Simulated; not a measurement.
# RbF3V, r2SCAN +U: a self-consistent calculation at fixed positions

Program: an electronic-structure code (development build), plane waves with its own PAW datasets. The cell is strained, with displaced atoms. It was generated, and needn't be a real material.

## Input

Lengths are in Å, energies in eV and positions fractional. Keys for the starting density, mixing and convergence are left out.

```yaml
crystal:
  lattice:
    - [4.051884, 0.001152, -0.053849]
    - [0.001152, 4.177206, -0.031083]
    - [-0.053849, -0.031083, 4.095433]
  atoms:
    - { symbol: Rb, position: [0.009942, 0.996684, 0.970257] }
    - { symbol: F, position: [0.533254, 0.48135, 0.033308] }
    - { symbol: F, position: [0.015481, 0.504232, 0.564858] }
    - { symbol: F, position: [0.501382, 0.018724, 0.519781] }
    - { symbol: V, position: [0.484413, 0.473044, 0.499883] }
kpoints:
  mp_grid: { grid: [5, 4, 5], shift: [0.5, 0.0, 0.0] }
magnetization:
  spin_polarized: true
scf:
  occupations: { method: fermi_dirac }
hamiltonian:
  pseudopotentials: { kind: paw }
  xc: r2scan
  hubbard:
    projectors: all-electron-ortho-atomic
    sites: [{ species: V, l: d, u_eff: 3.17 }]
basis:
  ecutwfc: 500
```

## Result

- Free energy: -8629.6246 eV per cell, -1725.9249 eV per atom (its zero depends on the PAW datasets)
- Energy extrapolated to zero smearing: -8629.6246 eV per cell
- Valence electrons: 43
- k-points at the start of the run: 51
- Spin: collinear
- Total spin moment of the cell: about 3.0 μB

Electrons near each atom are the smooth valence density's integral over a sphere (radii in Å: Rb 1.40, F 0.96, V 1.40). The spheres may overlap, only waves up to 11 Å⁻¹ are summed, and the values aren't ionic charges. The spin moments are the program's own, from other spheres that don't overlap.

| Atom | Electrons | Spin moment, μB |
|---|---|---|
| Rb 1 | 7.52 | 0.00 |
| F 2 | 6.80 | 0.03 |
| F 3 | 6.81 | 0.03 |
| F 4 | 6.80 | 0.03 |
| V 5 | 12.61 | 2.12 |

Eigenvalues of the Hubbard occupation matrices (spin up; spin down):

- V 5 3d: 0.11 0.11 0.99 1.00 1.00; 0.04 0.04 0.04 0.09 0.10

Long-wave Fourier components of the smooth valence density, as its integral over the cell times exp(-iG·r), in electrons:

| h k l | d, Å | Re | Im |
|---|---|---|---|
| 0 1 0 | 4.177 | -10.3 | -2.88 |
| 0 0 1 | 4.094 | -10.1 | 3.00 |
| 1 0 0 | 4.051 | -10.3 | -0.58 |
| 0 1 -1 | 2.946 | 6.61 | 0.97 |
| 1 0 -1 | 2.918 | 6.87 | -1.23 |
| 1 1 0 | 2.908 | 6.53 | 2.89 |
| 1 -1 0 | 2.908 | 6.50 | -2.88 |
| 0 1 1 | 2.902 | 6.22 | 1.75 |
| 1 0 1 | 2.842 | 7.60 | 5.38 |
| 1 1 -1 | 2.405 | 10.1 | -0.66 |
| 1 -1 -1 | 2.380 | 9.56 | 1.89 |
| 1 -1 1 | 2.361 | 8.80 | -3.89 |
| 1 1 1 | 2.339 | 9.12 | -6.41 |
| 0 2 0 | 2.088 | 20.3 | 1.88 |

This state isn't known to be the ground state.
